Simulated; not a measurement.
# Ba3As4Li4, r2SCAN: a self-consistent calculation at fixed positions

Program: an electronic-structure code (development build), plane waves with its own PAW datasets. The cell is a slab in vacuum. It was generated, and needn't be a real material.

## Input

Lengths are in Å, energies in eV and positions fractional. Keys for the starting density, mixing and convergence are left out.

```yaml
crystal:
  lattice:
    - [4.76998, 0.0, 0.0]
    - [2.795866, -13.642919, 0.0]
    - [0.0, 0.0, 20.42182804]
  atoms:
    - { symbol: Ba, position: [0.168111, 0.686801, 0.56383431] }
    - { symbol: Ba, position: [0.360774, 0.371767, 0.58377869] }
    - { symbol: Ba, position: [0.994565, 0.000297, 0.53522467] }
    - { symbol: As, position: [0.497348, 0.984575, 0.42708301] }
    - { symbol: As, position: [0.586461, 0.830715, 0.48782845] }
    - { symbol: As, position: [0.217597, 0.539102, 0.43331937] }
    - { symbol: As, position: [0.875003, 0.267008, 0.48890225] }
    - { symbol: Li, position: [0.428165, 0.166487, 0.5002048] }
    - { symbol: Li, position: [0.325041, 0.333356, 0.42256316] }
    - { symbol: Li, position: [0.682445, 0.653235, 0.41622131] }
    - { symbol: Li, position: [0.74985, 0.479684, 0.4978651] }
kpoints:
  mp_grid: { grid: [4, 2, 1], shift: [0.5, 0.0, 0.0] }
magnetization:
  spin_polarized: false
scf:
  occupations: { method: cold, width: 0.0279 }
  lower_state_search: "off"
hamiltonian:
  pseudopotentials: { kind: paw }
  xc: r2scan
efield:
  axis: 3
  dipole_correction: true
basis:
  ecutwfc: 500
```

## Result

- Free energy: -38176.5153 eV per cell, -3470.5923 eV per atom (its zero depends on the PAW datasets)
- Energy extrapolated to zero smearing: -38176.5153 eV per cell
- Valence electrons: 102
- k-points at the start of the run: 4
- Spin: not polarised

Electrons near each atom are the smooth valence density's integral over a sphere (radii in Å: Ba 1.40, As 1.40, Li 1.40). The spheres may overlap, only waves up to 11 Å⁻¹ are summed, and the values aren't ionic charges.

| Atom | Electrons |
|---|---|
| Ba 1 | 7.32 |
| Ba 2 | 7.34 |
| Ba 3 | 7.36 |
| As 4 | 13.90 |
| As 5 | 13.98 |
| As 6 | 13.90 |
| As 7 | 13.96 |
| Li 8 | 2.58 |
| Li 9 | 2.40 |
| Li 10 | 2.40 |
| Li 11 | 2.53 |

Long-wave Fourier components of the smooth valence density, as the integral over the cell of the density times exp(-iG·r), in electrons:

| h k l | d, Å | Re | Im |
|---|---|---|---|
| 0 0 1 | 20.422 | -94.4 | -7.12 |
| 0 1 0 | 13.643 | 0.66 | 2.19 |
| 0 1 1 | 11.344 | 0.34 | -4.04 |
| 0 1 -1 | 11.344 | -3.76 | 0.41 |
| 0 0 2 | 10.211 | 74.5 | 13.6 |
| 0 1 2 | 8.175 | 0.92 | 3.84 |
| 0 1 -2 | 8.175 | 7.53 | -2.33 |
| 0 2 0 | 6.822 | 6.25 | 11.2 |
| 0 0 3 | 6.807 | -48.8 | -18.3 |
| 0 2 1 | 6.470 | -6.34 | -19.9 |
| 0 2 -1 | 6.470 | -2.01 | -1.73 |
| 0 1 3 | 6.091 | -3.57 | -1.34 |
| 0 1 -3 | 6.091 | -10.2 | 3.02 |
| 0 2 2 | 5.672 | 1.90 | 25.5 |

This state isn't known to be the ground state.
